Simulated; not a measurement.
# ErO4Bi2Cl, r2SCAN: a self-consistent calculation at fixed positions

Program: an electronic-structure code (development build), plane waves with its own PAW datasets. The cell matches entry 1526503 of the Crystallography Open Database, at 1.049 times its volume per atom.

## Input

Lengths are in Å, energies in eV and positions fractional. Keys for the starting density, mixing and convergence are left out.

```yaml
crystal:
  lattice:
    - [3.902616, 0.0, 0.0]
    - [0.0, 3.902616, 0.0]
    - [0.0, 0.0, 9.018696]
  atoms:
    - { symbol: Er, position: [0.0, 0.0, 0.0] }
    - { symbol: O, position: [0.5, 0.0, 0.848] }
    - { symbol: O, position: [0.0, 0.5, 0.848] }
    - { symbol: O, position: [0.5, 0.0, 0.152] }
    - { symbol: O, position: [0.0, 0.5, 0.152] }
    - { symbol: Bi, position: [0.5, 0.5, 0.7196] }
    - { symbol: Bi, position: [0.5, 0.5, 0.2804] }
    - { symbol: Cl, position: [0.0, 0.0, 0.5] }
kpoints:
  mp_grid: { grid: [5, 5, 2], shift: [0.0, 0.0, 0.5] }
magnetization:
  spin_polarized: false
scf:
  occupations: { method: fermi_dirac, width: 0.0334 }
  lower_state_search: standard
hamiltonian:
  pseudopotentials: { kind: paw }
  xc: r2scan
basis:
  ecutwfc: 500
```

## Result

- Free energy: -40282.6381 eV per cell, -5035.3298 eV per atom (its zero depends on the PAW datasets)
- Energy extrapolated to zero smearing: -40282.6061 eV per cell
- Valence electrons: 83
- k-points at the start of the run: 6
- Spin: not polarised

Electrons near each atom are the smooth valence density's integral over a sphere (radii in Å: Er 1.40, O 0.95, Bi 1.40, Cl 1.28). The spheres may overlap, only waves up to 11 Å⁻¹ are summed, and the values aren't ionic charges.

| Atom | Electrons |
|---|---|
| Er 1 | 19.91 |
| O 2 | 5.69 |
| O 3 | 5.69 |
| O 4 | 5.69 |
| O 5 | 5.69 |
| Bi 6 | 12.64 |
| Bi 7 | 12.64 |
| Cl 8 | 6.20 |

Long-wave Fourier components of the smooth valence density, as its integral over the cell times exp(-iG·r), in electrons:

| h k l | d, Å | Re | Im |
|---|---|---|---|
| 0 0 1 | 9.019 | 22.5 | 0.00 |
| 0 0 2 | 4.509 | -4.17 | 0.00 |
| 0 1 0 | 3.903 | 1.91 | 0.00 |
| 1 0 0 | 3.903 | 1.91 | 0.00 |
| 0 1 1 | 3.582 | 15.3 | 0.00 |
| 0 1 -1 | 3.582 | 15.3 | 0.00 |
| 1 0 1 | 3.582 | 15.3 | 0.00 |
| 1 0 -1 | 3.582 | 15.3 | 0.00 |
| 0 0 3 | 3.006 | 2.02 | 0.00 |
| 0 1 2 | 2.951 | 32.0 | 0.00 |
| 0 1 -2 | 2.951 | 32.0 | 0.00 |
| 1 0 2 | 2.951 | 32.0 | 0.00 |
| 1 0 -2 | 2.951 | 32.0 | 0.00 |
| 1 1 0 | 2.760 | 13.9 | 0.00 |

This state isn't known to be the ground state.
